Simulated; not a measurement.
# La2Os4, r2SCAN: a self-consistent calculation at fixed positions

Program: an electronic-structure code (development build), plane waves with its own PAW datasets. The cell matches entry 1537657 of the Crystallography Open Database, at 1.029 times its volume per atom.

## Input

Lengths are in Å, energies in eV and positions fractional. Keys for the starting density, mixing and convergence are left out.

```yaml
crystal:
  lattice:
    - [0.0, 3.908324, 3.908324]
    - [3.908324, 0.0, 3.908324]
    - [3.908324, 3.908324, 0.0]
  atoms:
    - { symbol: La, position: [0.0, 0.0, 0.0] }
    - { symbol: La, position: [0.25, 0.25, 0.25] }
    - { symbol: Os, position: [0.625, 0.625, 0.625] }
    - { symbol: Os, position: [0.125, 0.625, 0.625] }
    - { symbol: Os, position: [0.625, 0.625, 0.125] }
    - { symbol: Os, position: [0.625, 0.125, 0.625] }
kpoints:
  mp_grid: { grid: [4, 4, 4], shift: [0.0, 0.0, 0.0] }
magnetization:
  spin_polarized: false
scf:
  occupations: { method: cold, width: 0.0102 }
  lower_state_search: "off"
hamiltonian:
  pseudopotentials: { kind: paw }
  xc: r2scan
basis:
  ecutwfc: 500
```

## Result

- Free energy: -58119.9697 eV per cell, -9686.6616 eV per atom (its zero depends on the PAW datasets)
- Energy extrapolated to zero smearing: -58119.9695 eV per cell
- Valence electrons: 86
- k-points at the start of the run: 8
- Spin: not polarised

Electrons near each atom are the smooth valence density's integral over a sphere (radii in Å: La 1.40, Os 1.40). The spheres may overlap, only waves up to 11 Å⁻¹ are summed, and the values aren't ionic charges.

| Atom | Electrons |
|---|---|
| La 1 | 8.34 |
| La 2 | 8.34 |
| Os 3 | 14.84 |
| Os 4 | 14.84 |
| Os 5 | 14.84 |
| Os 6 | 14.84 |

Long-wave Fourier components of the smooth valence density, as its integral over the cell times exp(-iG·r), in electrons:

| h k l | d, Å | Re | Im |
|---|---|---|---|
| 0 0 1 | 4.513 | -10.7 | 10.7 |
| 0 1 0 | 4.513 | -10.7 | 10.7 |
| 1 0 0 | 4.513 | -10.7 | 10.7 |
| 1 1 1 | 4.513 | -10.7 | -10.7 |
| 0 1 -1 | 2.764 | 6.66 | 0.00 |
| 1 0 -1 | 2.764 | 6.66 | 0.00 |
| 1 1 2 | 2.764 | 6.66 | 0.00 |
| 1 2 1 | 2.764 | 6.66 | 0.00 |
| 1 -1 0 | 2.764 | 6.66 | 0.00 |
| 2 1 1 | 2.764 | 6.66 | 0.00 |
| 0 1 2 | 2.357 | 11.9 | 11.9 |
| 0 2 1 | 2.357 | 11.9 | 11.9 |
| 1 0 2 | 2.357 | 11.9 | 11.9 |
| 1 1 -1 | 2.357 | 11.9 | -11.9 |

This state isn't known to be the ground state.
